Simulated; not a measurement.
# La4S8Ge2, r2SCAN: a self-consistent calculation at fixed positions

Program: an electronic-structure code (development build), plane waves with its own PAW datasets. The cell is a known structure type with other elements put in, then strained and with its atoms displaced. It was generated, and needn't be a real material.

## Input

Lengths are in Å, energies in eV and positions fractional. Keys for the starting density, mixing and convergence are left out.

```yaml
crystal:
  lattice:
    - [6.436385, -0.021905, 0.04858]
    - [-0.02219, 6.621684, 0.103879]
    - [-2.358802, 0.125769, 7.471849]
  atoms:
    - { symbol: La, position: [0.712342, 0.238374, 0.053834] }
    - { symbol: La, position: [0.286497, 0.714742, 0.945624] }
    - { symbol: La, position: [0.767956, 0.217618, 0.552529] }
    - { symbol: La, position: [0.25771, 0.71786, 0.442086] }
    - { symbol: S, position: [0.070014, 0.269522, 0.370654] }
    - { symbol: S, position: [0.919987, 0.784456, 0.615161] }
    - { symbol: S, position: [0.113086, 0.288456, 0.927404] }
    - { symbol: S, position: [0.9172, 0.791225, 0.079613] }
    - { symbol: S, position: [0.521331, 0.491112, 0.284913] }
    - { symbol: S, position: [0.488157, 0.011182, 0.743924] }
    - { symbol: Ge, position: [0.266535, 0.254804, 0.204435] }
    - { symbol: Ge, position: [0.737296, 0.749434, 0.801122] }
    - { symbol: S, position: [0.462078, 0.971733, 0.250963] }
    - { symbol: S, position: [0.511563, 0.487568, 0.728361] }
kpoints:
  mp_grid: { grid: [3, 3, 3], shift: [0.5, 0.0, 0.0] }
magnetization:
  spin_polarized: false
scf:
  occupations: { method: fermi_dirac }
  lower_state_search: "off"
hamiltonian:
  pseudopotentials: { kind: paw }
  xc: r2scan
basis:
  ecutwfc: 500
```

## Result

- Free energy: -40930.6307 eV per cell, -2923.6165 eV per atom (its zero depends on the PAW datasets)
- Energy extrapolated to zero smearing: -40930.4986 eV per cell
- Valence electrons: 120
- k-points at the start of the run: 14
- Spin: not polarised

Electrons near each atom are the smooth valence density's integral over a sphere (radii in Å: La 1.40, S 1.32, Ge 1.40). The spheres may overlap, only waves up to 11 Å⁻¹ are summed, and the values aren't ionic charges.

| Atom | Electrons |
|---|---|
| La 1 | 8.19 |
| La 2 | 8.21 |
| La 3 | 8.21 |
| La 4 | 8.24 |
| S 5 | 5.62 |
| S 6 | 5.52 |
| S 7 | 5.51 |
| S 8 | 5.46 |
| S 9 | 5.54 |
| S 10 | 5.45 |
| Ge 11 | 13.81 |
| Ge 12 | 13.59 |
| S 13 | 5.52 |
| S 14 | 5.53 |

Long-wave Fourier components of the smooth valence density, as its integral over the cell times exp(-iG·r), in electrons:

| h k l | d, Å | Re | Im |
|---|---|---|---|
| 0 0 1 | 7.487 | 7.48 | -0.87 |
| 0 1 0 | 6.619 | -1.17 | -0.36 |
| 1 0 0 | 6.152 | -8.38 | -1.05 |
| 1 0 -1 | 5.634 | 22.6 | -0.55 |
| 0 1 1 | 5.038 | -23.6 | 0.71 |
| 0 1 -1 | 4.883 | 23.3 | -0.48 |
| 1 1 0 | 4.513 | -4.20 | 4.34 |
| 1 -1 0 | 4.500 | 6.54 | 4.86 |
| 1 -1 -1 | 4.335 | 7.82 | -1.81 |
| 1 1 -1 | 4.247 | -8.63 | 1.74 |
| 1 0 1 | 4.188 | -23.5 | -0.94 |
| 0 0 2 | 3.743 | -10.3 | 1.14 |
| 1 0 -2 | 3.720 | 9.48 | 1.96 |
| 1 1 1 | 3.571 | -9.37 | 0.76 |

This state isn't known to be the ground state.
